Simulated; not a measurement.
# ReCl6Cs2, PBE +U: a self-consistent calculation at fixed positions

Program: an electronic-structure code (development build), plane waves with its own PAW datasets. The cell is a known structure type with other elements put in, at an estimated volume. It was generated, and needn't be a real material.

## Input

Lengths are in Å, energies in eV and positions fractional. Keys for the starting density, mixing and convergence are left out.

```yaml
crystal:
  lattice:
    - [7.39028, 0.0, 0.0]
    - [-3.69514, 6.400174, 0.0]
    - [0.0, 0.0, 5.813891]
  atoms:
    - { symbol: Re, position: [0.0, 0.0, 0.0] }
    - { symbol: Cl, position: [0.3027, 0.15135, 0.2165] }
    - { symbol: Cl, position: [0.84865, 0.15135, 0.2165] }
    - { symbol: Cl, position: [0.84865, 0.6973, 0.2165] }
    - { symbol: Cl, position: [0.15135, 0.3027, 0.7835] }
    - { symbol: Cl, position: [0.15135, 0.84865, 0.7835] }
    - { symbol: Cl, position: [0.6973, 0.84865, 0.7835] }
    - { symbol: Cs, position: [0.3333, 0.6667, 0.30027] }
    - { symbol: Cs, position: [0.6667, 0.3333, 0.69973] }
kpoints:
  mp_grid: { grid: [3, 3, 3], shift: [0.0, 0.0, 0.5] }
magnetization:
  spin_polarized: true
  magnetic_field: 58.38
scf:
  occupations: { method: fermi_dirac }
hamiltonian:
  pseudopotentials: { kind: paw }
  xc: pbe
  hubbard:
    projectors: all-electron-ortho-atomic
    sites: [{ species: Re, l: d, u: 1.77, j: 0.61 }]
basis:
  ecutwfc: 420
```

## Result

- Free energy: -28697.4374 eV per cell, -3188.6042 eV per atom (its zero depends on the PAW datasets)
- Energy extrapolated to zero smearing: -28697.4373 eV per cell
- Valence electrons: 75
- k-points at the start of the run: 10
- Spin: collinear
- Total spin moment of the cell: about 3.0 μB

Electrons near each atom are the smooth valence density's integral over a sphere (radii in Å: Re 1.40, Cl 1.28, Cs 1.40). The spheres may overlap, only waves up to 11 Å⁻¹ are summed, and the values aren't ionic charges. The spin moments are the program's own, from other spheres that don't overlap.

| Atom | Electrons | Spin moment, μB |
|---|---|---|
| Re 1 | 13.79 | 1.67 |
| Cl 2 | 6.30 | 0.06 |
| Cl 3 | 6.30 | 0.06 |
| Cl 4 | 6.30 | 0.06 |
| Cl 5 | 6.30 | 0.06 |
| Cl 6 | 6.30 | 0.06 |
| Cl 7 | 6.30 | 0.06 |
| Cs 8 | 6.68 | 0.01 |
| Cs 9 | 6.68 | 0.01 |

Eigenvalues of the Hubbard occupation matrices (spin up; spin down):

- Re 1 5d: 0.45 0.45 0.98 0.98 0.98; 0.22 0.23 0.23 0.42 0.42

Long-wave Fourier components of the smooth valence density, as the integral over the cell of the density times exp(-iG·r), in electrons:

| h k l | d, Å | Re | Im |
|---|---|---|---|
| 0 1 0 | 6.400 | 16.2 | 0.00 |
| 1 0 0 | 6.400 | 16.2 | 0.00 |
| 1 -1 0 | 6.400 | 16.2 | 0.00 |
| 0 0 1 | 5.814 | 15.8 | 0.00 |
| 0 1 1 | 4.303 | 15.5 | 0.00 |
| 0 1 -1 | 4.303 | 12.4 | 0.00 |
| 1 0 1 | 4.303 | 12.4 | 0.00 |
| 1 0 -1 | 4.303 | 15.5 | 0.00 |
| 1 -1 1 | 4.303 | 15.5 | 0.00 |
| 1 -1 -1 | 4.303 | 12.4 | 0.00 |
| 1 1 0 | 3.695 | 9.84 | 0.00 |
| 1 -2 0 | 3.695 | 9.84 | 0.00 |
| 2 -1 0 | 3.695 | 9.84 | 0.00 |
| 0 2 0 | 3.200 | -5.83 | 0.00 |

This state isn't known to be the ground state.
